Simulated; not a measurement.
# TlS2Na, r2SCAN: a self-consistent calculation at fixed positions

Program: an electronic-structure code (development build), plane waves with its own PAW datasets. The cell is a known structure type with other elements put in, at an estimated volume. It was generated, and needn't be a real material.

## Input

Lengths are in Å, energies in eV and positions fractional. Keys for the starting density, mixing and convergence are left out.

```yaml
crystal:
  lattice:
    - [1.811802, 3.138132, 0.0]
    - [-1.811802, 3.138132, 0.0]
    - [0.0, -2.092084, 7.587984]
  atoms:
    - { symbol: Tl, position: [0.0, 0.0, 0.0], spin: 0.25 }
    - { symbol: S, position: [0.61, 0.61, 0.83], spin: 0.25 }
    - { symbol: Na, position: [0.83, 0.83, 0.49], spin: 0.25 }
    - { symbol: S, position: [0.4, 0.4, 0.2], spin: 0.25 }
kpoints:
  mp_grid: { grid: [6, 6, 3], shift: [0.0, 0.0, 0.0] }
magnetization:
  spin_polarized: true
scf:
  occupations: { method: fermi_dirac, width: 0.0211 }
hamiltonian:
  pseudopotentials: { kind: paw }
  xc: r2scan
basis:
  ecutwfc: 500
total_charge: 1.0
```

## Result

- Free energy: -14766.5875 eV per cell, -3691.6469 eV per atom (its zero depends on the PAW datasets)
- Energy extrapolated to zero smearing: -14766.5861 eV per cell
- Valence electrons: 33
- k-points at the start of the run: 34
- Spin: collinear, with every site's spin moment under 0.01 μB

Electrons near each atom are the smooth valence density's integral over a sphere (radii in Å: Tl 1.40, S 1.32, Na 1.40). The spheres may overlap, only waves up to 11 Å⁻¹ are summed, and the values aren't ionic charges.

| Atom | Electrons |
|---|---|
| Tl 1 | 11.44 |
| S 2 | 5.32 |
| Na 3 | 8.10 |
| S 4 | 5.18 |

Long-wave Fourier components of the smooth valence density, as its integral over the cell times exp(-iG·r), in electrons:

| h k l | d, Å | Re | Im |
|---|---|---|---|
| 0 0 1 | 7.588 | 7.35 | -0.93 |
| 0 0 2 | 3.794 | 10.8 | 1.84 |
| 1 0 0 | 3.109 | 5.99 | 6.08 |
| 0 1 0 | 3.109 | 5.99 | 6.08 |
| 1 1 -1 | 3.109 | 5.99 | -6.08 |
| 1 0 -1 | 3.025 | 4.70 | -5.56 |
| 1 1 0 | 3.025 | 4.70 | 5.56 |
| 0 1 -1 | 3.025 | 4.70 | -5.56 |
| 1 0 1 | 2.748 | -0.30 | -5.35 |
| 1 1 -2 | 2.748 | -0.30 | 5.35 |
| 0 1 1 | 2.748 | -0.30 | -5.35 |
| 1 0 -2 | 2.584 | 13.2 | 5.65 |
| 1 1 1 | 2.584 | 13.2 | -5.65 |
| 0 1 -2 | 2.584 | 13.2 | 5.65 |

This state isn't known to be the ground state.
